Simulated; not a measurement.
# VIr3, a composed functional: a self-consistent calculation at fixed positions

Program: an electronic-structure code (development build), plane waves with its own PAW datasets. The cell is strained, with displaced atoms. It was generated, and needn't be a real material.

## Input

Lengths are in Å, energies in eV and positions fractional. Keys for the starting density, mixing and convergence are left out.

```yaml
crystal:
  lattice:
    - [3.69646, -0.012919, -0.032997]
    - [-0.012919, 3.793747, -0.021511]
    - [-0.032997, -0.021511, 3.860053]
  atoms:
    - { symbol: V, position: [0.039929, 0.998395, 0.999478] }
    - { symbol: Ir, position: [0.918273, 0.428384, 0.517248] }
    - { symbol: Ir, position: [0.467385, 0.004403, 0.544038] }
    - { symbol: Ir, position: [0.504614, 0.496503, 0.053412] }
kpoints:
  mp_grid: { grid: [4, 3, 3], shift: [0, 0, 0] }
magnetization:
  spin_polarized: false
scf:
  occupations: { method: fermi_dirac }
hamiltonian:
  pseudopotentials: { kind: paw }
  xc: { exchange: pbe, correlation: pbe, exx: { coeff: 0.442 } }
basis:
  ecutwfc: 420
```

## Result

The hybrid ran on the mesh above. Its free energy and density were then corrected to a 5×5×5 mesh, by adding the change that a PBE run showed between the two meshes.

- Free energy: -38711.0548 eV per cell, -9677.7637 eV per atom (its zero depends on the PAW datasets)
- Valence electrons: 64
- k-points at the start of the run: 19
- Spin: not polarised

Electrons near each atom are the smooth valence density's integral over a sphere (radii in Å: V 1.40, Ir 1.40). The spheres may overlap, only waves up to 11 Å⁻¹ are summed, and the values aren't ionic charges.

| Atom | Electrons |
|---|---|
| V 1 | 12.65 |
| Ir 2 | 16.66 |
| Ir 3 | 16.57 |
| Ir 4 | 16.48 |

Long-wave Fourier components of the smooth valence density, as its integral over the cell times exp(-iG·r), in electrons:

| h k l | d, Å | Re | Im |
|---|---|---|---|
| 0 0 1 | 3.859 | -2.64 | 0.69 |
| 0 1 0 | 3.793 | -1.25 | -5.75 |
| 1 0 0 | 3.696 | -3.93 | 1.36 |
| 0 1 -1 | 2.721 | -1.89 | -0.58 |
| 1 0 -1 | 2.693 | -0.51 | -5.67 |
| 0 1 1 | 2.690 | -1.01 | 8.49 |
| 1 -1 0 | 2.657 | -1.26 | -4.93 |
| 1 0 1 | 2.646 | -0.25 | -2.78 |
| 1 1 0 | 2.638 | 2.39 | -10.5 |
| 1 1 -1 | 2.199 | 21.3 | 9.38 |
| 1 -1 -1 | 2.193 | 24.5 | 4.58 |
| 1 -1 1 | 2.184 | 25.1 | -4.62 |
| 1 1 1 | 2.157 | 22.5 | 0.62 |
| 0 0 2 | 1.930 | 19.0 | -7.15 |

This state isn't known to be the ground state.
